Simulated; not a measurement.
# VO2Ca2Cl2, PBE with spin-orbit coupling: a self-consistent calculation at fixed positions

Program: an electronic-structure code (development build), plane waves with its own PAW datasets. The cell is a known structure type with other elements put in, at an estimated volume. It was generated, and needn't be a real material.

## Input

Lengths are in Å, energies in eV and positions fractional. Keys for the starting density, mixing and convergence are left out.

```yaml
crystal:
  lattice:
    - [0.0, 3.898121, 0.0]
    - [3.898121, 0.0, 0.0]
    - [1.94906, 1.94906, -7.54971]
  atoms:
    - { symbol: V, position: [0.0, 0.0, 0.0], spin: 2, spin_axis: [0.24251, 0.24251, -0.93935] }
    - { symbol: O, position: [0.5, 0.0, 0.0] }
    - { symbol: O, position: [0.0, 0.5, 0.0] }
    - { symbol: Ca, position: [0.3957, 0.3957, 0.2086] }
    - { symbol: Ca, position: [0.6043, 0.6043, 0.7914] }
    - { symbol: Cl, position: [0.1826, 0.1826, 0.6348] }
    - { symbol: Cl, position: [0.8174, 0.8174, 0.3652] }
kpoints:
  mp_grid: { grid: [5, 5, 3], shift: [0.0, 0.0, 0.0] }
magnetization:
  noncollinear: true
  spin_orbit: true
scf:
  occupations: { method: fermi_dirac }
hamiltonian:
  pseudopotentials: { kind: paw_fr }
  xc: pbe
total_charge: -1
basis:
  ecutwfc: 420
```

## Result

- Free energy: -9839.2509 eV per cell, -1405.6073 eV per atom (its zero depends on the PAW datasets)
- Energy extrapolated to zero smearing: -9839.1782 eV per cell
- Valence electrons: 60
- k-points at the start of the run: 24
- Spin: spinor wavefunctions
- Total spin moment of the cell: about (0.8, 0.8, -3.0) μB

Electrons near each atom are the smooth valence density's integral over a sphere (radii in Å: V 1.40, O 0.95, Ca 1.40, Cl 1.28). The spheres may overlap, only waves up to 11 Å⁻¹ are summed, and the values aren't ionic charges. The spin moments are the program's own, under a smooth weight round each atom that overlaps its neighbours', so an atom can show some of a neighbour's spin and they needn't add up to the total.

| Atom | Electrons | Spin moment (x, y, z), μB |
|---|---|---|
| V 1 | 13.16 | 0.52, 0.52, -2.00 |
| O 2 | 5.78 | 0.07, 0.07, -0.28 |
| O 3 | 5.78 | 0.07, 0.07, -0.28 |
| Ca 4 | 8.62 | 0.02, 0.02, -0.07 |
| Ca 5 | 8.62 | 0.02, 0.02, -0.07 |
| Cl 6 | 6.31 | 0.01, 0.01, -0.06 |
| Cl 7 | 6.31 | 0.01, 0.01, -0.06 |

Long-wave Fourier components of the smooth valence density, as its integral over the cell times exp(-iG·r), in electrons:

| h k l | d, Å | Re | Im |
|---|---|---|---|
| 0 0 1 | 7.550 | 19.8 | 0.00 |
| 0 0 2 | 3.775 | 7.23 | 0.00 |
| 0 1 0 | 3.774 | 2.89 | 0.00 |
| 1 0 0 | 3.774 | 2.89 | 0.00 |
| 0 1 1 | 3.774 | 2.89 | 0.00 |
| 1 0 1 | 3.774 | 2.89 | 0.00 |
| 0 1 -1 | 3.082 | 5.99 | 0.00 |
| 1 0 -1 | 3.082 | 5.99 | 0.00 |
| 0 1 2 | 3.082 | 5.99 | 0.00 |
| 1 0 2 | 3.082 | 5.99 | 0.00 |
| 1 -1 0 | 2.756 | 16.1 | 0.00 |
| 1 1 1 | 2.756 | 16.1 | 0.00 |
| 1 1 0 | 2.589 | -1.70 | 0.00 |
| 1 -1 1 | 2.589 | -1.70 | 0.00 |

This state isn't known to be the ground state.
